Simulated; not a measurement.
# Cl8Ge2PdHg2, r2SCAN: a self-consistent calculation at fixed positions

Program: an electronic-structure code (development build), plane waves with its own PAW datasets. The cell is a known structure type with other elements put in, then strained and with its atoms displaced. It was generated, and needn't be a real material.

## Input

Lengths are in Å, energies in eV and positions fractional. Keys for the starting density, mixing and convergence are left out.

```yaml
crystal:
  lattice:
    - [5.780869, 3.378945, -0.098367]
    - [5.664135, -3.181879, -0.129649]
    - [3.435855, 0.013191, -9.526388]
  atoms:
    - { symbol: Cl, position: [0.91692, 0.9191, 0.69595] }
    - { symbol: Cl, position: [0.074827, 0.072486, 0.315535] }
    - { symbol: Ge, position: [0.395164, 0.404009, 0.833712] }
    - { symbol: Ge, position: [0.59803, 0.618645, 0.165843] }
    - { symbol: Pd, position: [0.99685, 0.9937, 0.004191] }
    - { symbol: Cl, position: [0.337078, 0.343753, 0.497763] }
    - { symbol: Cl, position: [0.649279, 0.642766, 0.511036] }
    - { symbol: Hg, position: [0.140099, 0.127522, 0.59342] }
    - { symbol: Hg, position: [0.864219, 0.858906, 0.400488] }
    - { symbol: Cl, position: [0.890568, 0.379685, 0.870747] }
    - { symbol: Cl, position: [0.640954, 0.083725, 0.125412] }
    - { symbol: Cl, position: [0.105701, 0.612905, 0.12455] }
    - { symbol: Cl, position: [0.375324, 0.895549, 0.870431] }
kpoints:
  mp_grid: { grid: [3, 3, 2], shift: [0.0, 0.0, 0.0] }
magnetization:
  spin_polarized: false
scf:
  occupations: { method: fermi_dirac }
  lower_state_search: "off"
hamiltonian:
  pseudopotentials: { kind: paw }
  xc: r2scan
basis:
  ecutwfc: 500
```

## Result

- Free energy: -51919.4340 eV per cell, -3993.8026 eV per atom (its zero depends on the PAW datasets)
- Energy extrapolated to zero smearing: -51919.2667 eV per cell
- Valence electrons: 142
- k-points at the start of the run: 10
- Spin: not polarised

Electrons near each atom are the smooth valence density's integral over a sphere (radii in Å: Cl 1.28, Ge 1.40, Pd 1.40, Hg 1.40). The spheres may overlap, only waves up to 11 Å⁻¹ are summed, and the values aren't ionic charges.

| Atom | Electrons |
|---|---|
| Cl 1 | 6.21 |
| Cl 2 | 6.24 |
| Ge 3 | 12.10 |
| Ge 4 | 12.11 |
| Pd 5 | 17.59 |
| Cl 6 | 6.29 |
| Cl 7 | 6.22 |
| Hg 8 | 18.65 |
| Hg 9 | 18.61 |
| Cl 10 | 6.21 |
| Cl 11 | 6.28 |
| Cl 12 | 6.25 |
| Cl 13 | 6.19 |

Long-wave Fourier components of the smooth valence density, as its integral over the cell times exp(-iG·r), in electrons:

| h k l | d, Å | Re | Im |
|---|---|---|---|
| 0 0 1 | 9.456 | -0.20 | -0.21 |
| 1 0 0 | 5.681 | 23.5 | 0.10 |
| 1 1 1 | 5.585 | 28.7 | 3.03 |
| 0 1 0 | 5.500 | 23.8 | 3.32 |
| 1 1 0 | 5.342 | 15.8 | 0.35 |
| 1 0 1 | 5.314 | 13.8 | 0.12 |
| 0 1 1 | 5.212 | 14.0 | 0.02 |
| 0 0 2 | 4.728 | 17.1 | -0.42 |
| 1 0 -1 | 4.521 | -29.5 | 2.39 |
| 1 1 2 | 4.410 | -20.3 | -0.04 |
| 0 1 -1 | 4.400 | -29.7 | 2.67 |
| 1 1 -1 | 4.069 | 13.9 | 0.62 |
| 1 0 2 | 4.009 | 12.5 | -0.58 |
| 0 1 2 | 3.986 | 12.9 | -2.64 |

This state isn't known to be the ground state.
